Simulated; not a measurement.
# W2Mg4, a composed functional: a self-consistent calculation at fixed positions

Program: an electronic-structure code (development build), plane waves with its own PAW datasets. The cell is a known structure type with other elements put in, then strained and with its atoms displaced. It was generated, and needn't be a real material.

## Input

Lengths are in Å, energies in eV and positions fractional. Keys for the starting density, mixing and convergence are left out.

```yaml
crystal:
  lattice:
    - [-0.247406, 3.729609, 3.839132]
    - [3.842244, -0.108769, 3.700495]
    - [3.860349, 3.609076, -0.126874]
  atoms:
    - { symbol: W, position: [0.957421, 0.978605, 0.996117] }
    - { symbol: W, position: [0.223087, 0.256641, 0.24991] }
    - { symbol: Mg, position: [0.594875, 0.633322, 0.646502] }
    - { symbol: Mg, position: [0.097785, 0.626458, 0.594036] }
    - { symbol: Mg, position: [0.573778, 0.587131, 0.185237] }
    - { symbol: Mg, position: [0.66528, 0.158938, 0.624405] }
kpoints:
  mp_grid: { grid: [4, 4, 4], shift: [0.5, 0.0, 0.5] }
magnetization:
  spin_polarized: false
scf:
  occupations: { method: fermi_dirac, width: 0.0307 }
  lower_state_search: "off"
hamiltonian:
  pseudopotentials: { kind: paw }
  xc:
    exchange: { pbe: { weight: 1.0, kappa: 0.72, mu: 0.1499 } }
    correlation: pbe
basis:
  ecutwfc: 420
```

## Result

- Free energy: -28209.8980 eV per cell, -4701.6497 eV per atom (its zero depends on the PAW datasets)
- Energy extrapolated to zero smearing: -28209.8906 eV per cell
- Valence electrons: 68
- k-points at the start of the run: 32
- Spin: not polarised

Electrons near each atom are the smooth valence density's integral over a sphere (radii in Å: W 1.40, Mg 1.40). The spheres may overlap, only waves up to 11 Å⁻¹ are summed, and the values aren't ionic charges.

| Atom | Electrons |
|---|---|
| W 1 | 11.98 |
| W 2 | 11.93 |
| Mg 3 | 9.23 |
| Mg 4 | 9.20 |
| Mg 5 | 9.26 |
| Mg 6 | 9.36 |

Long-wave Fourier components of the smooth valence density, as its integral over the cell times exp(-iG·r), in electrons:

| h k l | d, Å | Re | Im |
|---|---|---|---|
| 1 0 0 | 4.622 | 0.01 | 3.32 |
| 0 0 1 | 4.434 | -4.31 | -0.53 |
| 0 1 0 | 4.415 | -4.28 | 0.58 |
| 1 1 1 | 4.252 | -2.28 | 3.04 |
| 0 1 1 | 3.963 | 2.70 | 1.95 |
| 1 1 0 | 3.827 | 6.92 | 2.83 |
| 1 0 1 | 3.719 | -4.09 | 0.84 |
| 1 0 -1 | 2.851 | 14.3 | -1.06 |
| 1 -1 0 | 2.796 | 12.9 | 3.55 |
| 2 1 1 | 2.667 | 9.15 | -0.09 |
| 0 1 -1 | 2.667 | 13.5 | -2.85 |
| 1 2 1 | 2.664 | 11.9 | 13.4 |
| 1 1 2 | 2.635 | 9.95 | 6.13 |
| 1 -1 -1 | 2.457 | 13.1 | 15.0 |

This state isn't known to be the ground state.
